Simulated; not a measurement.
# Ga4Hf4, PBE with spin-orbit coupling: a self-consistent calculation at fixed positions

Program: an electronic-structure code (development build), plane waves with its own PAW datasets. The cell is a known structure type with other elements put in, at an estimated volume. It was generated, and needn't be a real material.

## Input

Lengths are in Å, energies in eV and positions fractional. Keys for the starting density, mixing and convergence are left out.

```yaml
crystal:
  lattice:
    - [0.0, 3.925589, 0.0]
    - [3.925589, 0.0, 0.0]
    - [1.962794, 1.962794, -10.441152]
  atoms:
    - { symbol: Ga, position: [0.335, 0.335, 0.33] }
    - { symbol: Ga, position: [0.085, 0.585, 0.83] }
    - { symbol: Ga, position: [0.415, 0.915, 0.17] }
    - { symbol: Ga, position: [0.665, 0.665, 0.67] }
    - { symbol: Hf, position: [0.199, 0.199, 0.602] }
    - { symbol: Hf, position: [0.949, 0.449, 0.102] }
    - { symbol: Hf, position: [0.551, 0.051, 0.898] }
    - { symbol: Hf, position: [0.801, 0.801, 0.398] }
kpoints:
  mp_grid: { grid: [5, 5, 2], shift: [0.0, 0.0, 0.0] }
magnetization:
  noncollinear: true
  spin_orbit: true
scf:
  occupations: { method: fermi_dirac, width: 0.0358 }
hamiltonian:
  pseudopotentials: { kind: paw_fr }
  xc: pbe
basis:
  ecutwfc: 420
```

## Result

- Free energy: -78096.1586 eV per cell, -9762.0198 eV per atom (its zero depends on the PAW datasets)
- Energy extrapolated to zero smearing: -78096.1480 eV per cell
- Valence electrons: 156
- k-points at the start of the run: 18
- Spin: spinor wavefunctions, with every site's spin moment under 0.01 μB

Electrons near each atom are the smooth valence density's integral over a sphere (radii in Å: Ga 1.40, Hf 1.40). The spheres may overlap, only waves up to 11 Å⁻¹ are summed, and the values aren't ionic charges.

| Atom | Electrons |
|---|---|
| Ga 1 | 12.33 |
| Ga 2 | 12.33 |
| Ga 3 | 12.33 |
| Ga 4 | 12.33 |
| Hf 5 | 23.74 |
| Hf 6 | 23.74 |
| Hf 7 | 23.74 |
| Hf 8 | 23.74 |

Long-wave Fourier components of the smooth valence density, as the integral over the cell of the density times exp(-iG·r), in electrons:

| h k l | d, Å | Re | Im |
|---|---|---|---|
| 0 0 2 | 5.221 | 1.20 | 0.00 |
| 0 1 0 | 3.858 | 2.13 | -2.13 |
| 0 1 1 | 3.858 | 2.13 | 2.13 |
| 1 0 0 | 3.858 | 2.13 | 2.13 |
| 1 0 1 | 3.858 | 2.13 | -2.13 |
| 0 1 2 | 3.419 | -11.3 | 11.3 |
| 0 1 -1 | 3.419 | -11.3 | -11.3 |
| 1 0 2 | 3.419 | -11.3 | -11.3 |
| 1 0 -1 | 3.419 | -11.3 | 11.3 |
| 0 1 3 | 2.860 | 25.3 | 25.3 |
| 0 1 -2 | 2.860 | 25.3 | -25.3 |
| 1 0 3 | 2.860 | 25.3 | -25.3 |
| 1 0 -2 | 2.860 | 25.3 | 25.3 |
| 1 -1 1 | 2.683 | -67.5 | 0.00 |

This state isn't known to be the ground state.
